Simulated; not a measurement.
# Ba2O6MnW, r2SCAN +U: a self-consistent calculation at fixed positions

Program: an electronic-structure code (development build), plane waves with its own PAW datasets. The cell is a slab in vacuum. It was generated, and needn't be a real material.

## Input

Lengths are in Å, energies in eV and positions fractional. Keys for the starting density, mixing and convergence are left out.

```yaml
crystal:
  lattice:
    - [5.814222, 0.0, 0.0]
    - [2.877799, -4.961282, 0.0]
    - [0.0, 0.0, 20.61495857]
  atoms:
    - { symbol: Ba, position: [0.300033, 0.287483, 0.41232195], spin: 0.0 }
    - { symbol: Ba, position: [0.948817, 0.969246, 0.53013377], spin: 0.0 }
    - { symbol: O, position: [0.446257, 0.473847, 0.53390182], spin: 0.0 }
    - { symbol: O, position: [0.288879, 0.786622, 0.41614791], spin: 0.0 }
    - { symbol: O, position: [0.785029, 0.791628, 0.41956117], spin: 0.0 }
    - { symbol: O, position: [0.940529, 0.486558, 0.52846833], spin: 0.0 }
    - { symbol: O, position: [0.792589, 0.28009, 0.41561859], spin: 0.0 }
    - { symbol: O, position: [0.426809, 0.977293, 0.53058153], spin: 0.0 }
    - { symbol: Mn, position: [0.250263, 0.329289, 0.58767805], spin: 4.5 }
    - { symbol: W, position: [0.609174, 0.636018, 0.47235216], spin: 1.0 }
kpoints:
  mp_grid: { grid: [4, 4, 1], shift: [0.5, 0.5, 0.0] }
magnetization:
  spin_polarized: true
scf:
  occupations: { method: fermi_dirac }
hamiltonian:
  pseudopotentials: { kind: paw }
  xc: r2scan
  hubbard:
    projectors: atomic
    sites:
      - { species: Mn, l: d, u_eff: 5.19 }
      - { species: W, l: d, u_eff: 1.02 }
efield:
  axis: 3
  dipole_correction: true
basis:
  ecutwfc: 500
```

## Result

- Free energy: -29645.2459 eV per cell, -2964.5246 eV per atom (its zero depends on the PAW datasets)
- Energy extrapolated to zero smearing: -29645.2148 eV per cell
- Valence electrons: 85
- k-points at the start of the run: 8
- Spin: collinear
- Total spin moment of the cell: about 5.0 μB

Electrons near each atom are the smooth valence density's integral over a sphere (radii in Å: Ba 1.40, O 0.95, Mn 1.40, W 1.40). The spheres may overlap, only waves up to 11 Å⁻¹ are summed, and the values aren't ionic charges. The spin moments are the program's own, from other spheres that don't overlap.

| Atom | Electrons | Spin moment, μB |
|---|---|---|
| Ba 1 | 7.32 | 0.00 |
| Ba 2 | 7.36 | 0.01 |
| O 3 | 5.70 | -0.02 |
| O 4 | 5.60 | -0.03 |
| O 5 | 5.61 | -0.04 |
| O 6 | 5.73 | -0.03 |
| O 7 | 5.54 | -0.08 |
| O 8 | 5.68 | -0.01 |
| Mn 9 | 14.10 | 4.01 |
| W 10 | 12.59 | 0.04 |

Long-wave Fourier components of the smooth valence density, as the integral over the cell of the density times exp(-iG·r), in electrons:

| h k l | d, Å | Re | Im |
|---|---|---|---|
| 0 0 1 | 20.615 | -77.2 | -3.44 |
| 0 0 2 | 10.307 | 56.6 | 5.03 |
| 0 0 3 | 6.872 | -30.0 | -3.79 |
| 0 0 4 | 5.154 | 5.20 | -0.02 |
| 1 0 0 | 5.029 | -7.78 | -6.81 |
| 1 1 0 | 5.003 | -10.2 | -3.39 |
| 0 1 0 | 4.961 | -12.0 | -3.31 |
| 1 0 1 | 4.886 | 14.9 | 6.44 |
| 1 0 -1 | 4.886 | 0.05 | 3.24 |
| 1 1 1 | 4.862 | 4.00 | -1.25 |
| 1 1 -1 | 4.862 | 13.1 | 9.68 |
| 0 1 1 | 4.824 | 17.3 | -0.44 |
| 0 1 -1 | 4.824 | 4.49 | 3.62 |
| 1 0 2 | 4.520 | -19.5 | -2.62 |

This state isn't known to be the ground state.
